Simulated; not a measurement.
# Cd2CaSb2, PBE: a self-consistent calculation at fixed positions

Program: an electronic-structure code (development build), plane waves with its own PAW datasets. The cell is a known structure type with other elements put in, at an estimated volume. It was generated, and needn't be a real material.

## Input

Lengths are in Å, energies in eV and positions fractional. Keys for the starting density, mixing and convergence are left out.

```yaml
crystal:
  lattice:
    - [4.730611, 0.0, 0.0]
    - [-2.365305, 4.09683, 0.0]
    - [0.0, 0.0, 7.95075]
  atoms:
    - { symbol: Cd, position: [0.3333, 0.6667, 0.6307] }
    - { symbol: Cd, position: [0.6667, 0.3333, 0.3693] }
    - { symbol: Ca, position: [0.0, 0.0, 0.0] }
    - { symbol: Sb, position: [0.3333, 0.6667, 0.2571] }
    - { symbol: Sb, position: [0.6667, 0.3333, 0.7429] }
kpoints:
  mp_grid: { grid: [5, 5, 3], shift: [0.0, 0.0, 0.5] }
magnetization:
  spin_polarized: false
scf:
  occupations: { method: fermi_dirac, width: 0.0123 }
  lower_state_search: "off"
hamiltonian:
  pseudopotentials: { kind: paw }
  xc: pbe
basis:
  ecutwfc: 420
```

## Result

- Free energy: -31296.9098 eV per cell, -6259.3820 eV per atom (its zero depends on the PAW datasets)
- Energy extrapolated to zero smearing: -31296.9097 eV per cell
- Valence electrons: 80
- k-points at the start of the run: 24
- Spin: not polarised

Electrons near each atom are the smooth valence density's integral over a sphere (radii in Å: Cd 1.40, Ca 1.40, Sb 1.40). The spheres may overlap, only waves up to 11 Å⁻¹ are summed, and the values aren't ionic charges.

| Atom | Electrons |
|---|---|
| Cd 1 | 18.70 |
| Cd 2 | 18.70 |
| Ca 3 | 8.29 |
| Sb 4 | 13.19 |
| Sb 5 | 13.19 |

Long-wave Fourier components of the smooth valence density, as its integral over the cell times exp(-iG·r), in electrons:

| h k l | d, Å | Re | Im |
|---|---|---|---|
| 0 0 1 | 7.951 | -17.8 | 0.00 |
| 0 1 0 | 4.097 | -20.1 | 0.00 |
| 1 0 0 | 4.097 | -20.1 | 0.00 |
| 1 -1 0 | 4.097 | -20.1 | 0.00 |
| 0 0 2 | 3.975 | -17.2 | 0.00 |
| 0 1 1 | 3.642 | 15.8 | 0.00 |
| 0 1 -1 | 3.642 | 18.3 | 0.00 |
| 1 0 1 | 3.642 | 18.3 | 0.00 |
| 1 0 -1 | 3.642 | 15.8 | 0.00 |
| 1 -1 1 | 3.642 | 15.8 | 0.00 |
| 1 -1 -1 | 3.642 | 18.3 | 0.00 |
| 0 1 2 | 2.853 | 35.8 | 0.00 |
| 0 1 -2 | 2.853 | -6.39 | 0.00 |
| 1 0 2 | 2.853 | -6.39 | 0.00 |

This state isn't known to be the ground state.
